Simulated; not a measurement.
# Li2Co2F8, a composed functional: a self-consistent calculation at fixed positions

Program: an electronic-structure code (development build), plane waves with its own PAW datasets. The cell is strained, with displaced atoms. It was generated, and needn't be a real material.

## Input

Lengths are in Å, energies in eV and positions fractional. Keys for the starting density, mixing and convergence are left out.

```yaml
crystal:
  lattice:
    - [5.347153, 0.016561, -0.029635]
    - [0.014172, 4.528306, 0.027861]
    - [-2.266692, 0.023339, 4.914132]
  atoms:
    - { symbol: Li, position: [0.53205, 0.457616, 0.032069] }
    - { symbol: Li, position: [0.470101, 0.982226, 0.484942] }
    - { symbol: Co, position: [0.998827, 0.056271, 0.977847] }
    - { symbol: Co, position: [0.011463, 0.472557, 0.501351] }
    - { symbol: F, position: [0.840656, 0.811339, 0.696962] }
    - { symbol: F, position: [0.165936, 0.283451, 0.802727] }
    - { symbol: F, position: [0.107109, 0.197537, 0.297539] }
    - { symbol: F, position: [0.867333, 0.68653, 0.147173] }
    - { symbol: F, position: [0.363826, 0.665584, 0.647186] }
    - { symbol: F, position: [0.716161, 0.199929, 0.883824] }
    - { symbol: F, position: [0.701698, 0.321466, 0.374126] }
    - { symbol: F, position: [0.314515, 0.827646, 0.15827] }
kpoints:
  mp_grid: { grid: [4, 4, 4], shift: [0.5, 0.5, 0.0] }
magnetization:
  spin_polarized: false
scf:
  occupations: { method: fermi_dirac }
  lower_state_search: "off"
hamiltonian:
  pseudopotentials: { kind: paw }
  xc: { exchange: { rpw86: 0.76, pbe: 0.24 }, correlation: pbe }
basis:
  ecutwfc: 420
```

## Result

- Free energy: -17212.8796 eV per cell, -1434.4066 eV per atom (its zero depends on the PAW datasets)
- Energy extrapolated to zero smearing: -17212.7949 eV per cell
- Valence electrons: 96
- k-points at the start of the run: 32
- Spin: not polarised

Electrons near each atom are the smooth valence density's integral over a sphere (radii in Å: Li 1.40, Co 1.39, F 0.96). The spheres may overlap, only waves up to 11 Å⁻¹ are summed, and the values aren't ionic charges.

| Atom | Electrons |
|---|---|
| Li 1 | 3.96 |
| Li 2 | 3.99 |
| Co 3 | 19.68 |
| Co 4 | 18.36 |
| F 5 | 6.72 |
| F 6 | 6.81 |
| F 7 | 6.82 |
| F 8 | 6.68 |
| F 9 | 6.70 |
| F 10 | 6.99 |
| F 11 | 6.84 |
| F 12 | 6.74 |

Long-wave Fourier components of the smooth valence density, as its integral over the cell times exp(-iG·r), in electrons:

| h k l | d, Å | Re | Im |
|---|---|---|---|
| 0 0 1 | 4.901 | 1.66 | 1.75 |
| 1 0 0 | 4.843 | 30.6 | 1.35 |
| 1 0 -1 | 4.539 | 3.19 | 2.44 |
| 0 1 0 | 4.528 | -1.02 | -8.64 |
| 0 1 1 | 3.347 | 24.5 | -1.31 |
| 1 1 0 | 3.326 | 3.33 | -10.3 |
| 0 1 -1 | 3.306 | 24.1 | -3.36 |
| 1 -1 0 | 3.290 | -1.18 | 8.95 |
| 1 -1 -1 | 3.208 | 36.4 | -8.77 |
| 1 1 -1 | 3.204 | 34.1 | -0.91 |
| 1 0 1 | 2.887 | 1.41 | 2.19 |
| 1 0 -2 | 2.695 | 19.8 | -0.28 |
| 2 0 -1 | 2.666 | -0.22 | 3.04 |
| 0 0 2 | 2.451 | 9.28 | 1.18 |

This state isn't known to be the ground state.
